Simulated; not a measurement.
# Cu2Ir4S7Se, PBE: a self-consistent calculation at fixed positions

Program: an electronic-structure code (development build), plane waves with its own PAW datasets. The cell is a crystal's, with a point defect. It was generated, and needn't be a real material.

## Input

Lengths are in Å, energies in eV and positions fractional. Keys for the starting density, mixing and convergence are left out.

```yaml
crystal:
  lattice:
    - [0.094031, 4.774101, 4.776715]
    - [4.868171, -0.010931, 4.881677]
    - [4.819188, 4.83008, 0.038052]
  atoms:
    - { symbol: Cu, position: [0.002383, 0.0436, 0.962176] }
    - { symbol: Cu, position: [0.216502, 0.275354, 0.221864] }
    - { symbol: Ir, position: [0.6026, 0.614293, 0.658806] }
    - { symbol: Ir, position: [0.046865, 0.62549, 0.715345] }
    - { symbol: Ir, position: [0.629525, 0.574091, 0.14301] }
    - { symbol: Ir, position: [0.631757, 0.113246, 0.642521] }
    - { symbol: S, position: [0.384776, 0.351043, 0.409289] }
    - { symbol: S, position: [0.406075, 0.864999, 0.892694] }
    - { symbol: S, position: [0.357025, 0.430599, 0.864056] }
    - { symbol: S, position: [0.82988, 0.439942, 0.875106] }
    - { symbol: S, position: [0.856034, 0.425906, 0.337572] }
    - { symbol: S, position: [0.888398, 0.870185, 0.860786] }
    - { symbol: S, position: [0.325433, 0.865486, 0.414517] }
    - { symbol: Se, position: [0.877002, 0.840039, 0.414537] }
kpoints:
  mp_grid: { grid: [4, 3, 3], shift: [0.0, 0.5, 0.0] }
magnetization:
  spin_polarized: false
scf:
  occupations: { method: fermi_dirac }
  lower_state_search: "off"
hamiltonian:
  pseudopotentials: { kind: paw }
  xc: pbe
basis:
  ecutwfc: 420
```

## Result

- Free energy: -72770.4157 eV per cell, -5197.8868 eV per atom (its zero depends on the PAW datasets)
- Energy extrapolated to zero smearing: -72770.3140 eV per cell
- Valence electrons: 164
- k-points at the start of the run: 19
- Spin: not polarised

Electrons near each atom are the smooth valence density's integral over a sphere (radii in Å: Cu 1.40, Ir 1.40, S 1.32, Se 1.40). The spheres may overlap, only waves up to 11 Å⁻¹ are summed, and the values aren't ionic charges.

| Atom | Electrons |
|---|---|
| Cu 1 | 18.87 |
| Cu 2 | 19.39 |
| Ir 3 | 16.71 |
| Ir 4 | 17.28 |
| Ir 5 | 16.95 |
| Ir 6 | 16.31 |
| S 7 | 5.57 |
| S 8 | 5.76 |
| S 9 | 6.17 |
| S 10 | 7.09 |
| S 11 | 6.10 |
| S 12 | 6.33 |
| S 13 | 5.40 |
| Se 14 | 15.52 |

Long-wave Fourier components of the smooth valence density, as its integral over the cell times exp(-iG·r), in electrons:

| h k l | d, Å | Re | Im |
|---|---|---|---|
| 0 1 0 | 5.611 | -7.45 | 7.50 |
| 1 1 1 | 5.594 | -2.00 | -12.9 |
| 0 0 1 | 5.535 | -0.44 | 10.2 |
| 1 0 0 | 5.450 | 10.0 | 15.1 |
| 1 1 0 | 4.808 | -3.07 | 2.78 |
| 1 0 1 | 4.807 | -2.09 | -11.2 |
| 0 1 1 | 4.795 | -15.4 | -7.57 |
| 1 2 1 | 3.447 | 36.8 | -0.23 |
| 0 1 -1 | 3.424 | 19.4 | -14.2 |
| 1 1 2 | 3.411 | 18.7 | 5.05 |
| 1 -1 0 | 3.378 | 38.6 | -3.05 |
| 2 1 1 | 3.376 | 38.5 | 2.46 |
| 1 0 -1 | 3.346 | 26.1 | -9.00 |
| 1 2 0 | 2.932 | 16.9 | 26.8 |

This state isn't known to be the ground state.
